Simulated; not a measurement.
# CeIn5Co, PBE: a self-consistent calculation at fixed positions

Program: an electronic-structure code (development build), plane waves with its own PAW datasets. The cell is strained, with displaced atoms. It was generated, and needn't be a real material.

## Input

Lengths are in Å, energies in eV and positions fractional. Keys for the starting density, mixing and convergence are left out.

```yaml
crystal:
  lattice:
    - [4.543774, -0.023396, 0.10072]
    - [-0.023396, 4.618264, -0.028317]
    - [0.165058, -0.046405, 7.620797]
  atoms:
    - { symbol: Ce, position: [0.007427, 0.004909, 0.999307] }
    - { symbol: In, position: [0.997335, 0.496064, 0.310911] }
    - { symbol: In, position: [0.519271, 0.988353, 0.305834] }
    - { symbol: In, position: [0.005387, 0.491593, 0.689967] }
    - { symbol: In, position: [0.518839, 0.994487, 0.689279] }
    - { symbol: Co, position: [0.005704, 0.006491, 0.492023] }
    - { symbol: In, position: [0.49353, 0.505281, 0.004679] }
kpoints:
  mp_grid: { grid: [4, 4, 3], shift: [0.5, 0.5, 0.5] }
magnetization:
  spin_polarized: false
scf:
  occupations: { method: fermi_dirac }
  lower_state_search: "off"
hamiltonian:
  pseudopotentials: { kind: paw }
  xc: pbe
basis:
  ecutwfc: 420
```

## Result

- Free energy: -39692.8171 eV per cell, -5670.4024 eV per atom (its zero depends on the PAW datasets)
- Energy extrapolated to zero smearing: -39692.6888 eV per cell
- Valence electrons: 94
- k-points at the start of the run: 24
- Spin: not polarised

Electrons near each atom are the smooth valence density's integral over a sphere (radii in Å: Ce 1.40, In 1.40, Co 1.39). The spheres may overlap, only waves up to 11 Å⁻¹ are summed, and the values aren't ionic charges.

| Atom | Electrons |
|---|---|
| Ce 1 | 9.41 |
| In 2 | 11.55 |
| In 3 | 11.56 |
| In 4 | 11.51 |
| In 5 | 11.53 |
| Co 6 | 16.63 |
| In 7 | 11.51 |

Long-wave Fourier components of the smooth valence density, as its integral over the cell times exp(-iG·r), in electrons:

| h k l | d, Å | Re | Im |
|---|---|---|---|
| 0 0 1 | 7.615 | -11.4 | -1.22 |
| 0 1 0 | 4.618 | 12.6 | -0.22 |
| 1 0 0 | 4.540 | 12.7 | 0.91 |
| 1 0 1 | 3.977 | -16.7 | -1.22 |
| 0 1 -1 | 3.970 | -17.2 | 1.11 |
| 0 1 1 | 3.928 | -16.0 | 0.09 |
| 1 0 -1 | 3.827 | -17.5 | -0.58 |
| 0 0 2 | 3.807 | 2.92 | 0.60 |
| 1 -1 0 | 3.254 | -5.78 | 4.15 |
| 1 1 0 | 3.222 | -6.01 | -0.75 |
| 1 -1 1 | 3.036 | 10.3 | -1.59 |
| 1 1 1 | 2.992 | 9.92 | -0.27 |
| 1 0 2 | 2.982 | 9.43 | -0.05 |
| 0 1 -2 | 2.955 | 9.33 | -1.91 |

This state isn't known to be the ground state.
